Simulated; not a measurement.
# NS2Cl6SbTbCuGa3, PBE: a self-consistent calculation at fixed positions

Program: an electronic-structure code (development build), plane waves with its own PAW datasets. The cell is a stack of two films. It was generated, and needn't be a real material.

## Input

Lengths are in Å, energies in eV and positions fractional. Keys for the starting density, mixing and convergence are left out.

```yaml
crystal:
  lattice:
    - [6.447238, 0.003408, 0.014024]
    - [3.219481, -5.649992, -0.00345]
    - [0.023211, 0.019885, 10.623857]
  atoms:
    - { symbol: "N", position: [0.767422, 0.125743, 0.066357] }
    - { symbol: S, position: [0.615691, 0.20378, 0.186214] }
    - { symbol: S, position: [0.081107, 0.466832, 0.607169] }
    - { symbol: Cl, position: [0.114891, 0.944304, 0.59342] }
    - { symbol: Cl, position: [0.601777, 0.695948, 0.197405] }
    - { symbol: Sb, position: [0.34773, 0.827579, 0.394257] }
    - { symbol: Cl, position: [0.554782, 0.961061, 0.512199] }
    - { symbol: Cl, position: [0.159176, 0.17108, 0.275102] }
    - { symbol: Cl, position: [0.551687, 0.478234, 0.514864] }
    - { symbol: Cl, position: [0.129102, 0.698399, 0.273009] }
    - { symbol: Tb, position: [0.10021, 0.720565, 0.775709] }
    - { symbol: Cu, position: [0.49481, 0.931057, 0.778525] }
    - { symbol: Ga, position: [0.094849, 0.214051, 0.889964] }
    - { symbol: Ga, position: [0.595133, 0.218814, 0.88919] }
    - { symbol: Ga, position: [0.722094, 0.480729, 0.770631] }
kpoints:
  mp_grid: { grid: [3, 3, 2], shift: [0.0, 0.5, 0.5] }
magnetization:
  spin_polarized: false
scf:
  occupations: { method: fermi_dirac }
  lower_state_search: "off"
hamiltonian:
  pseudopotentials: { kind: paw }
  xc: pbe
basis:
  ecutwfc: 420
```

## Result

- Free energy: -43064.0065 eV per cell, -2870.9338 eV per atom (its zero depends on the PAW datasets)
- Energy extrapolated to zero smearing: -43063.4787 eV per cell
- Valence electrons: 151
- k-points at the start of the run: 9
- Spin: not polarised

Electrons near each atom are the smooth valence density's integral over a sphere (radii in Å: N 1.02, S 1.32, Cl 1.28, Sb 1.40, Tb 1.40, Cu 1.40, Ga 1.40). The spheres may overlap, only waves up to 11 Å⁻¹ are summed, and the values aren't ionic charges.

| Atom | Electrons |
|---|---|
| N 1 | 4.93 |
| S 2 | 5.75 |
| S 3 | 5.15 |
| Cl 4 | 6.32 |
| Cl 5 | 6.17 |
| Sb 6 | 13.30 |
| Cl 7 | 6.27 |
| Cl 8 | 6.24 |
| Cl 9 | 6.24 |
| Cl 10 | 6.22 |
| Tb 11 | 16.92 |
| Cu 12 | 18.26 |
| Ga 13 | 11.73 |
| Ga 14 | 11.92 |
| Ga 15 | 11.87 |

Long-wave Fourier components of the smooth valence density, as its integral over the cell times exp(-iG·r), in electrons:

| h k l | d, Å | Re | Im |
|---|---|---|---|
| 0 0 1 | 10.624 | -0.58 | 37.4 |
| 0 1 0 | 5.652 | 16.1 | 10.1 |
| 1 0 0 | 5.603 | -16.4 | -9.17 |
| 1 1 0 | 5.597 | 4.72 | -15.2 |
| 0 0 2 | 5.312 | -36.1 | 29.5 |
| 0 1 -1 | 4.997 | 2.56 | -25.0 |
| 0 1 1 | 4.982 | 1.57 | -25.8 |
| 1 0 1 | 4.968 | -0.81 | 17.7 |
| 1 1 1 | 4.956 | -4.50 | 1.23 |
| 1 1 -1 | 4.948 | -0.61 | 20.5 |
| 1 0 -1 | 4.945 | 9.69 | 14.2 |
| 0 1 -2 | 3.878 | -0.55 | -30.5 |
| 1 0 2 | 3.866 | 10.3 | -4.16 |
| 0 1 2 | 3.863 | 6.66 | -12.9 |

This state isn't known to be the ground state.
